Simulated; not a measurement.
# SLa, PBE: a self-consistent calculation at fixed positions

Program: an electronic-structure code (development build), plane waves with its own PAW datasets. The cell is a known structure type with other elements put in, at an estimated volume. It was generated, and needn't be a real material.

## Input

Lengths are in Å, energies in eV and positions fractional. Keys for the starting density, mixing and convergence are left out.

```yaml
crystal:
  lattice:
    - [0.0, 2.844997, 2.844997]
    - [2.844997, 0.0, 2.844997]
    - [2.844997, 2.844997, 0.0]
  atoms:
    - { symbol: S, position: [0.0, 0.0, 0.0] }
    - { symbol: La, position: [0.5, 0.5, 0.5] }
kpoints:
  mp_grid: { grid: [6, 6, 6], shift: [0.0, 0.0, 0.0] }
magnetization:
  spin_polarized: false
scf:
  occupations: { method: fermi_dirac }
  lower_state_search: "off"
hamiltonian:
  pseudopotentials: { kind: paw }
  xc: pbe
basis:
  ecutwfc: 420
```

## Result

- Free energy: -7156.4028 eV per cell, -3578.2014 eV per atom (its zero depends on the PAW datasets)
- Energy extrapolated to zero smearing: -7156.3919 eV per cell
- Valence electrons: 17
- k-points at the start of the run: 16
- Spin: not polarised

Electrons near each atom are the smooth valence density's integral over a sphere (radii in Å: S 1.32, La 1.40). The spheres may overlap, only waves up to 11 Å⁻¹ are summed, and the values aren't ionic charges.

| Atom | Electrons |
|---|---|
| S 1 | 5.54 |
| La 2 | 8.34 |

Long-wave Fourier components of the smooth valence density, as its integral over the cell times exp(-iG·r), in electrons:

| h k l | d, Å | Re | Im |
|---|---|---|---|
| 0 0 1 | 3.285 | -1.57 | 0.00 |
| 0 1 0 | 3.285 | -1.57 | 0.00 |
| 1 0 0 | 3.285 | -1.57 | 0.00 |
| 1 1 1 | 3.285 | -1.57 | 0.00 |
| 0 1 1 | 2.845 | 6.08 | 0.00 |
| 1 0 1 | 2.845 | 6.08 | 0.00 |
| 1 1 0 | 2.845 | 6.08 | 0.00 |
| 1 2 1 | 2.012 | 2.27 | 0.00 |
| 2 1 1 | 2.012 | 2.27 | 0.00 |
| 0 1 -1 | 2.012 | 2.27 | 0.00 |
| 1 0 -1 | 2.012 | 2.27 | 0.00 |
| 1 1 2 | 2.012 | 2.27 | 0.00 |
| 1 -1 0 | 2.012 | 2.27 | 0.00 |
| 0 1 2 | 1.716 | -0.40 | 0.00 |

This state isn't known to be the ground state.
